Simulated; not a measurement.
# N2Sr, PBE: a self-consistent calculation at fixed positions

Program: an electronic-structure code (development build), plane waves with its own PAW datasets. The cell is a crystal's, with a point defect. It was generated, and needn't be a real material.

## Input

Lengths are in Å, energies in eV and positions fractional. Keys for the starting density, mixing and convergence are left out.

```yaml
crystal:
  lattice:
    - [1.796321, 3.184087, -0.02378]
    - [-1.714596, 3.136903, -0.094323]
    - [-1.625246, 0.917207, 5.756822]
  atoms:
    - { symbol: "N", position: [0.166232, 0.628653, 0.702582] }
    - { symbol: "N", position: [0.757028, 0.477501, 0.329997] }
    - { symbol: Sr, position: [0.1588, 0.91455, 0.014789] }
kpoints:
  mp_grid: { grid: [6, 6, 3], shift: [0.5, 0.0, 0.0] }
magnetization:
  spin_polarized: false
scf:
  occupations: { method: fermi_dirac }
  lower_state_search: "off"
hamiltonian:
  pseudopotentials: { kind: paw }
  xc: pbe
basis:
  ecutwfc: 420
```

## Result

- Free energy: -4304.4783 eV per cell, -1434.8261 eV per atom (its zero depends on the PAW datasets)
- Energy extrapolated to zero smearing: -4304.3620 eV per cell
- Valence electrons: 20
- k-points at the start of the run: 54
- Spin: not polarised

Electrons near each atom are the smooth valence density's integral over a sphere (radii in Å: N 1.02, Sr 1.40). The spheres may overlap, only waves up to 11 Å⁻¹ are summed, and the values aren't ionic charges.

| Atom | Electrons |
|---|---|
| N 1 | 4.25 |
| N 2 | 4.23 |
| Sr 3 | 8.17 |

Long-wave Fourier components of the smooth valence density, as its integral over the cell times exp(-iG·r), in electrons:

| h k l | d, Å | Re | Im |
|---|---|---|---|
| 0 0 1 | 5.805 | 4.01 | -0.34 |
| 1 1 0 | 3.129 | 5.64 | -2.31 |
| 1 0 0 | 3.064 | 4.39 | -3.58 |
| 0 1 1 | 2.960 | 3.64 | 2.19 |
| 1 1 1 | 2.932 | -2.30 | -1.18 |
| 0 1 0 | 2.912 | -1.49 | 4.17 |
| 1 0 -1 | 2.907 | -3.11 | -5.68 |
| 0 0 2 | 2.902 | -0.01 | 0.08 |
| 1 1 -1 | 2.605 | 8.37 | -1.36 |
| 1 0 1 | 2.548 | 6.08 | -2.71 |
| 0 1 2 | 2.427 | 7.49 | -1.37 |
| 0 1 -1 | 2.350 | 6.23 | 1.05 |
| 1 0 -2 | 2.297 | 4.16 | -1.29 |
| 1 1 2 | 2.296 | 4.92 | -2.67 |

This state isn't known to be the ground state.
